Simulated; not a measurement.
# Cu5Sr, r2SCAN0: a self-consistent calculation at fixed positions

Program: an electronic-structure code (development build), plane waves with its own PAW datasets. The cell is strained, with displaced atoms. It was generated, and needn't be a real material.

## Input

Lengths are in Å, energies in eV and positions fractional. Keys for the starting density, mixing and convergence are left out.

```yaml
crystal:
  lattice:
    - [5.223171, 0.10447, -0.048435]
    - [-2.521112, 4.489656, -0.045932]
    - [-0.037359, -0.062479, 4.077243]
  atoms:
    - { symbol: Cu, position: [0.413984, 0.679966, 0.99404], spin: 1.0 }
    - { symbol: Cu, position: [0.601987, 0.261564, 0.985826], spin: 1.0 }
    - { symbol: Sr, position: [0.036471, 0.00327, 0.986795] }
    - { symbol: Cu, position: [0.428864, 0.972666, 0.533207], spin: 1.0 }
    - { symbol: Cu, position: [0.547197, 0.524483, 0.496494], spin: 1.0 }
    - { symbol: Cu, position: [0.998037, 0.520038, 0.516489], spin: 1.0 }
kpoints:
  mp_grid: { grid: [2, 2, 3], shift: [0, 0, 0] }
magnetization:
  spin_polarized: true
scf:
  occupations: { method: methfessel_paxton, width: 0.2625 }
hamiltonian:
  pseudopotentials: { kind: paw }
  xc: r2scan0
basis:
  ecutwfc: 500
```

## Result

The hybrid ran on the mesh above. Its free energy and density were then corrected to a 4×4×5 mesh, by adding the change that an r2SCAN run showed between the two meshes.

- Free energy: -36698.9958 eV per cell, -6116.4993 eV per atom (its zero depends on the PAW datasets)
- Valence electrons: 105
- k-points at the start of the run: 8
- Spin: collinear, with every site's spin moment under 0.01 μB

Electrons near each atom are the smooth valence density's integral over a sphere (radii in Å: Cu 1.40, Sr 1.40). The spheres may overlap, only waves up to 11 Å⁻¹ are summed, and the values aren't ionic charges.

| Atom | Electrons |
|---|---|
| Cu 1 | 18.66 |
| Cu 2 | 18.74 |
| Sr 3 | 8.14 |
| Cu 4 | 18.82 |
| Cu 5 | 18.70 |
| Cu 6 | 18.48 |

Long-wave Fourier components of the smooth valence density, as the integral over the cell of the density times exp(-iG·r), in electrons:

| h k l | d, Å | Re | Im |
|---|---|---|---|
| 1 0 0 | 4.604 | -35.9 | -2.31 |
| 0 1 0 | 4.538 | -18.3 | 5.91 |
| 1 -1 0 | 4.449 | -20.3 | -8.14 |
| 0 0 1 | 4.075 | -9.73 | 7.32 |
| 1 0 -1 | 3.099 | -8.45 | 4.00 |
| 0 1 -1 | 3.079 | 12.2 | -9.93 |
| 1 0 1 | 3.006 | -6.45 | -0.17 |
| 1 -1 -1 | 3.005 | 7.32 | 14.5 |
| 1 -1 1 | 3.005 | 10.6 | 4.17 |
| 0 1 1 | 2.987 | 12.3 | -6.03 |
| 1 1 0 | 2.663 | 11.8 | -10.6 |
| 2 -1 0 | 2.610 | 8.79 | 5.04 |
| 1 -2 0 | 2.574 | 14.4 | -9.57 |
| 2 0 0 | 2.302 | 43.4 | 0.78 |

This state isn't known to be the ground state.
